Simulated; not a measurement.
# Th2S2O2, PBE: a self-consistent calculation at fixed positions

Program: an electronic-structure code (development build), plane waves with its own PAW datasets. The cell matches entry 4329799 of the Crystallography Open Database, at 0.984 times its volume per atom.

## Input

Lengths are in Å, energies in eV and positions fractional. Keys for the starting density, mixing and convergence are left out.

```yaml
crystal:
  lattice:
    - [3.936824, 0.0, 0.0]
    - [0.0, 3.936824, 0.0]
    - [0.0, 0.0, 6.710704]
  atoms:
    - { symbol: Th, position: [0.25, 0.25, 0.20075] }
    - { symbol: Th, position: [0.75, 0.75, 0.79925] }
    - { symbol: S, position: [0.25, 0.25, 0.6383] }
    - { symbol: S, position: [0.75, 0.75, 0.3617] }
    - { symbol: O, position: [0.75, 0.25, 0.0] }
    - { symbol: O, position: [0.25, 0.75, 0.0] }
kpoints:
  mp_grid: { grid: [5, 5, 3], shift: [0.0, 0.0, 0.0] }
magnetization:
  spin_polarized: false
scf:
  occupations: { method: fermi_dirac }
  lower_state_search: "off"
hamiltonian:
  pseudopotentials: { kind: paw }
  xc: pbe
basis:
  ecutwfc: 420
```

## Result

- Free energy: -29419.5207 eV per cell, -4903.2534 eV per atom (its zero depends on the PAW datasets)
- Energy extrapolated to zero smearing: -29419.5205 eV per cell
- Valence electrons: 48
- k-points at the start of the run: 12
- Spin: not polarised

Electrons near each atom are the smooth valence density's integral over a sphere (radii in Å: Th 1.40, S 1.32, O 0.95). The spheres may overlap, only waves up to 11 Å⁻¹ are summed, and the values aren't ionic charges.

| Atom | Electrons |
|---|---|
| Th 1 | 8.58 |
| Th 2 | 8.58 |
| S 3 | 5.45 |
| S 4 | 5.45 |
| O 5 | 5.76 |
| O 6 | 5.76 |

Long-wave Fourier components of the smooth valence density, as its integral over the cell times exp(-iG·r), in electrons:

| h k l | d, Å | Re | Im |
|---|---|---|---|
| 0 0 1 | 6.711 | 10.4 | 0.00 |
| 0 1 1 | 3.396 | -4.18 | 0.00 |
| 0 1 -1 | 3.396 | 4.18 | 0.00 |
| 1 0 1 | 3.396 | -4.18 | 0.00 |
| 1 0 -1 | 3.396 | 4.18 | 0.00 |
| 0 0 2 | 3.355 | 0.87 | 0.00 |
| 1 1 0 | 2.784 | -2.67 | 0.00 |
| 1 -1 0 | 2.784 | 2.67 | 0.00 |
| 1 1 1 | 2.571 | 8.97 | 0.00 |
| 1 1 -1 | 2.571 | 8.97 | 0.00 |
| 1 -1 1 | 2.571 | -8.97 | 0.00 |
| 1 -1 -1 | 2.571 | -8.97 | 0.00 |
| 0 1 2 | 2.554 | -6.88 | 0.00 |
| 0 1 -2 | 2.554 | 6.88 | 0.00 |

This state isn't known to be the ground state.
